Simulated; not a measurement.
# La2Tl2O2P2, PBEsol: a self-consistent calculation at fixed positions

Program: an electronic-structure code (development build), plane waves with its own PAW datasets. The cell is a known structure type with other elements put in, then strained and with its atoms displaced. It was generated, and needn't be a real material.

## Input

Lengths are in Å, energies in eV and positions fractional. Keys for the starting density, mixing and convergence are left out.

```yaml
crystal:
  lattice:
    - [4.179751, 0.101263, 0.023839]
    - [0.101263, 4.201927, 0.07676]
    - [0.047723, 0.153668, 8.741972]
  atoms:
    - { symbol: La, position: [0.241621, 0.273133, 0.155254] }
    - { symbol: La, position: [0.74412, 0.739606, 0.846157] }
    - { symbol: Tl, position: [0.755136, 0.293835, 0.50866] }
    - { symbol: Tl, position: [0.234136, 0.762658, 0.501503] }
    - { symbol: O, position: [0.747832, 0.2357, 0.014399] }
    - { symbol: O, position: [0.271826, 0.801602, 0.012513] }
    - { symbol: P, position: [0.222788, 0.274496, 0.63211] }
    - { symbol: P, position: [0.759847, 0.814497, 0.375263] }
kpoints:
  mp_grid: { grid: [4, 4, 2], shift: [0.5, 0.0, 0.0] }
magnetization:
  spin_polarized: false
scf:
  occupations: { method: fermi_dirac }
  lower_state_search: "off"
hamiltonian:
  pseudopotentials: { kind: paw }
  xc: pbesol
basis:
  ecutwfc: 420
```

## Result

- Free energy: -37516.7798 eV per cell, -4689.5975 eV per atom (its zero depends on the PAW datasets)
- Energy extrapolated to zero smearing: -37516.7588 eV per cell
- Valence electrons: 70
- k-points at the start of the run: 16
- Spin: not polarised

Electrons near each atom are the smooth valence density's integral over a sphere (radii in Å: La 1.40, Tl 1.40, O 0.95, P 1.39). The spheres may overlap, only waves up to 11 Å⁻¹ are summed, and the values aren't ionic charges.

| Atom | Electrons |
|---|---|
| La 1 | 8.21 |
| La 2 | 8.13 |
| Tl 3 | 12.06 |
| Tl 4 | 12.05 |
| O 5 | 5.59 |
| O 6 | 5.59 |
| P 7 | 5.21 |
| P 8 | 5.13 |

Long-wave Fourier components of the smooth valence density, as its integral over the cell times exp(-iG·r), in electrons:

| h k l | d, Å | Re | Im |
|---|---|---|---|
| 0 0 1 | 8.737 | -7.48 | -0.15 |
| 0 0 2 | 4.369 | 24.3 | -3.00 |
| 0 1 0 | 4.196 | -0.14 | -0.13 |
| 1 0 0 | 4.176 | 1.20 | 0.12 |
| 0 1 1 | 3.836 | -2.52 | -1.49 |
| 1 0 1 | 3.782 | -7.81 | -0.17 |
| 1 0 -1 | 3.753 | 3.25 | 0.03 |
| 0 1 -1 | 3.731 | 7.56 | 0.57 |
| 0 1 2 | 3.081 | -11.3 | 1.61 |
| 1 1 0 | 3.034 | 10.6 | -2.78 |
| 1 0 2 | 3.034 | -10.4 | -0.20 |
| 1 0 -2 | 3.004 | 10.5 | 0.71 |
| 0 1 -2 | 2.974 | 12.3 | -0.87 |
| 0 0 3 | 2.913 | -9.56 | -1.05 |

This state isn't known to be the ground state.
